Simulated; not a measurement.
# La2Te6Yb2, PBEsol: a self-consistent calculation at fixed positions

Program: an electronic-structure code (development build), plane waves with its own PAW datasets. The cell is a known structure type with other elements put in, at an estimated volume. It was generated, and needn't be a real material.

## Input

Lengths are in Å, energies in eV and positions fractional. Keys for the starting density, mixing and convergence are left out.

```yaml
crystal:
  lattice:
    - [4.273989, 0.0, 0.0]
    - [2.136994, -6.889355, 0.0]
    - [0.0, 0.0, -10.451363]
  atoms:
    - { symbol: La, position: [0.74759, 0.50482, 0.75] }
    - { symbol: La, position: [0.25241, 0.49518, 0.25] }
    - { symbol: Te, position: [0.0831, 0.8338, 0.75] }
    - { symbol: Te, position: [0.9169, 0.1662, 0.25] }
    - { symbol: Yb, position: [0.0, 0.0, 0.0] }
    - { symbol: Yb, position: [0.0, 0.0, 0.5] }
    - { symbol: Te, position: [0.35719, 0.28562, 0.9393] }
    - { symbol: Te, position: [0.64281, 0.71438, 0.4393] }
    - { symbol: Te, position: [0.64281, 0.71438, 0.0607] }
    - { symbol: Te, position: [0.35719, 0.28562, 0.5607] }
kpoints:
  mp_grid: { grid: [5, 3, 2], shift: [0.5, 0.5, 0.5] }
magnetization:
  spin_polarized: false
scf:
  occupations: { method: fermi_dirac }
  lower_state_search: "off"
hamiltonian:
  pseudopotentials: { kind: paw }
  xc: pbesol
basis:
  ecutwfc: 420
```

## Result

- Free energy: -81098.4240 eV per cell, -8109.8424 eV per atom (its zero depends on the PAW datasets)
- Energy extrapolated to zero smearing: -81098.2414 eV per cell
- Valence electrons: 166
- k-points at the start of the run: 8
- Spin: not polarised

Electrons near each atom are the smooth valence density's integral over a sphere (radii in Å: La 1.40, Te 1.40, Yb 1.40). The spheres may overlap, only waves up to 11 Å⁻¹ are summed, and the values aren't ionic charges.

| Atom | Electrons |
|---|---|
| La 1 | 8.18 |
| La 2 | 8.18 |
| Te 3 | 14.29 |
| Te 4 | 14.29 |
| Yb 5 | 22.14 |
| Yb 6 | 22.14 |
| Te 7 | 14.21 |
| Te 8 | 14.21 |
| Te 9 | 14.21 |
| Te 10 | 14.21 |

Long-wave Fourier components of the smooth valence density, as its integral over the cell times exp(-iG·r), in electrons:

| h k l | d, Å | Re | Im |
|---|---|---|---|
| 0 1 0 | 6.889 | 28.1 | 0.00 |
| 0 1 1 | 5.752 | -4.32 | 0.00 |
| 0 1 -1 | 5.752 | 4.32 | 0.00 |
| 0 0 2 | 5.226 | 38.0 | 0.00 |
| 0 1 2 | 4.163 | 31.0 | 0.00 |
| 0 1 -2 | 4.163 | 31.0 | 0.00 |
| 1 0 0 | 4.082 | 28.9 | 0.00 |
| 1 1 0 | 4.082 | 28.9 | 0.00 |
| 1 0 1 | 3.802 | 13.3 | 0.00 |
| 1 0 -1 | 3.802 | -13.3 | 0.00 |
| 1 1 1 | 3.802 | -13.3 | 0.00 |
| 1 1 -1 | 3.802 | 13.3 | 0.00 |
| 0 2 0 | 3.445 | -3.22 | 0.00 |
| 0 2 1 | 3.272 | -23.6 | 0.00 |

This state isn't known to be the ground state.
